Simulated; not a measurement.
# InSm3N, a composed functional: a self-consistent calculation at fixed positions

Program: an electronic-structure code (development build), plane waves with its own PAW datasets. The cell is a known structure type with other elements put in, at an estimated volume. It was generated, and needn't be a real material.

## Input

Lengths are in Å, energies in eV and positions fractional. Keys for the starting density, mixing and convergence are left out.

```yaml
crystal:
  lattice:
    - [4.953274, 0.0, 0.0]
    - [0.0, 4.953274, 0.0]
    - [0.0, 0.0, 4.953274]
  atoms:
    - { symbol: In, position: [0.0, 0.0, 0.0], spin: 0.0 }
    - { symbol: Sm, position: [0.5, 0.5, 0.0], spin: 5.0 }
    - { symbol: Sm, position: [0.0, 0.5, 0.5], spin: 5.0 }
    - { symbol: Sm, position: [0.5, 0.0, 0.5], spin: 5.0 }
    - { symbol: "N", position: [0.5, 0.5, 0.5], spin: 0.0 }
kpoints:
  mp_grid: { grid: [2, 2, 2], shift: [0, 0, 0] }
magnetization:
  spin_polarized: true
scf:
  occupations: { method: fermi_dirac }
hamiltonian:
  pseudopotentials: { kind: paw }
  xc:
    exchange: hjs_pbesol
    correlation: pbesol
    exx: { coeff: 0.223, omega: 0.173 }
basis:
  ecutwfc: 420
```

## Result

The hybrid ran on the mesh above. Its free energy and density were then corrected to a 4×4×4 mesh, by adding the change that a PBEsol run showed between the two meshes.

- Free energy: -30440.0127 eV per cell, -6088.0025 eV per atom (its zero depends on the PAW datasets)
- Valence electrons: 66
- Spin: collinear
- Total spin moment of the cell: about 16.5 μB

Electrons near each atom are the smooth valence density's integral over a sphere (radii in Å: In 1.40, Sm 1.40, N 1.02). The spheres may overlap, only waves up to 11 Å⁻¹ are summed, and the values aren't ionic charges. The spin moments are the program's own, from other spheres that don't overlap.

| Atom | Electrons | Spin moment, μB |
|---|---|---|
| In 1 | 11.53 | -0.04 |
| Sm 2 | 13.71 | 5.29 |
| Sm 3 | 13.71 | 5.29 |
| Sm 4 | 13.71 | 5.29 |
| N 5 | 4.85 | -0.20 |

Long-wave Fourier components of the smooth valence density, as its integral over the cell times exp(-iG·r), in electrons:

| h k l | d, Å | Re | Im |
|---|---|---|---|
| 0 0 1 | 4.953 | -6.28 | 0.00 |
| 0 1 0 | 4.953 | -6.28 | 0.00 |
| 1 0 0 | 4.953 | -6.28 | 0.00 |
| 0 1 1 | 3.502 | 2.68 | 0.00 |
| 0 1 -1 | 3.502 | 2.67 | 0.00 |
| 1 0 1 | 3.502 | 2.67 | 0.00 |
| 1 0 -1 | 3.502 | 2.68 | 0.00 |
| 1 1 0 | 3.502 | 2.68 | 0.00 |
| 1 -1 0 | 3.502 | 2.67 | 0.00 |
| 1 1 1 | 2.860 | 28.5 | 0.00 |
| 1 1 -1 | 2.860 | 28.5 | 0.00 |
| 1 -1 1 | 2.860 | 28.5 | 0.00 |
| 1 -1 -1 | 2.860 | 28.5 | 0.00 |
| 0 0 2 | 2.477 | 30.2 | 0.00 |

A later search on this cell and these settings reached a lower state, so the state above isn't the ground state. An open f shell has many self-consistent states, and a run often ends in a higher one.
